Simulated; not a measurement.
# Ir2As2, a composed functional: a self-consistent calculation at fixed positions

Program: an electronic-structure code (development build), plane waves with its own PAW datasets. The cell is a known structure type with other elements put in, then strained and with its atoms displaced. It was generated, and needn't be a real material.

## Input

Lengths are in Å, energies in eV and positions fractional. Keys for the starting density, mixing and convergence are left out.

```yaml
crystal:
  lattice:
    - [1.88005, 3.251775, -0.016718]
    - [-1.834767, 3.225631, -0.003368]
    - [-0.018594, -0.016152, 5.202324]
  atoms:
    - { symbol: Ir, position: [0.008297, 0.996501, 0.992393] }
    - { symbol: Ir, position: [0.993042, 0.989416, 0.503313] }
    - { symbol: As, position: [0.33138, 0.332841, 0.250318] }
    - { symbol: As, position: [0.659337, 0.678181, 0.750993] }
kpoints:
  mp_grid: { grid: [6, 6, 4], shift: [0.5, 0.5, 0.5] }
magnetization:
  spin_polarized: false
scf:
  occupations: { method: fermi_dirac }
  lower_state_search: "off"
hamiltonian:
  pseudopotentials: { kind: paw }
  xc:
    exchange: { pbe: { weight: 1.0, kappa: 1.067, mu: 0.1508 } }
    correlation: pbesol
basis:
  ecutwfc: 420
```

## Result

- Free energy: -33350.7616 eV per cell, -8337.6904 eV per atom (its zero depends on the PAW datasets)
- Energy extrapolated to zero smearing: -33350.7290 eV per cell
- Valence electrons: 64
- k-points at the start of the run: 72
- Spin: not polarised

Electrons near each atom are the smooth valence density's integral over a sphere (radii in Å: Ir 1.40, As 1.40). The spheres may overlap, only waves up to 11 Å⁻¹ are summed, and the values aren't ionic charges.

| Atom | Electrons |
|---|---|
| Ir 1 | 16.40 |
| Ir 2 | 16.40 |
| As 3 | 14.49 |
| As 4 | 14.58 |

Long-wave Fourier components of the smooth valence density, as its integral over the cell times exp(-iG·r), in electrons:

| h k l | d, Å | Re | Im |
|---|---|---|---|
| 0 0 1 | 5.202 | 0.04 | 0.97 |
| 1 0 0 | 3.242 | 10.6 | -0.41 |
| 1 1 0 | 3.238 | 10.4 | 0.92 |
| 0 1 0 | 3.203 | 11.4 | 1.29 |
| 1 0 -1 | 2.763 | 16.1 | -0.99 |
| 1 1 -1 | 2.757 | -16.1 | -1.91 |
| 1 1 1 | 2.742 | 16.1 | -0.81 |
| 1 0 1 | 2.740 | -16.1 | -0.65 |
| 0 1 1 | 2.731 | -16.6 | 0.86 |
| 0 1 -1 | 2.724 | 16.5 | -1.54 |
| 0 0 2 | 2.601 | -0.97 | 0.62 |
| 1 0 -2 | 2.038 | 19.2 | -0.08 |
| 1 1 -2 | 2.034 | 19.1 | 0.17 |
| 0 1 2 | 2.022 | 18.3 | 0.55 |

This state isn't known to be the ground state.
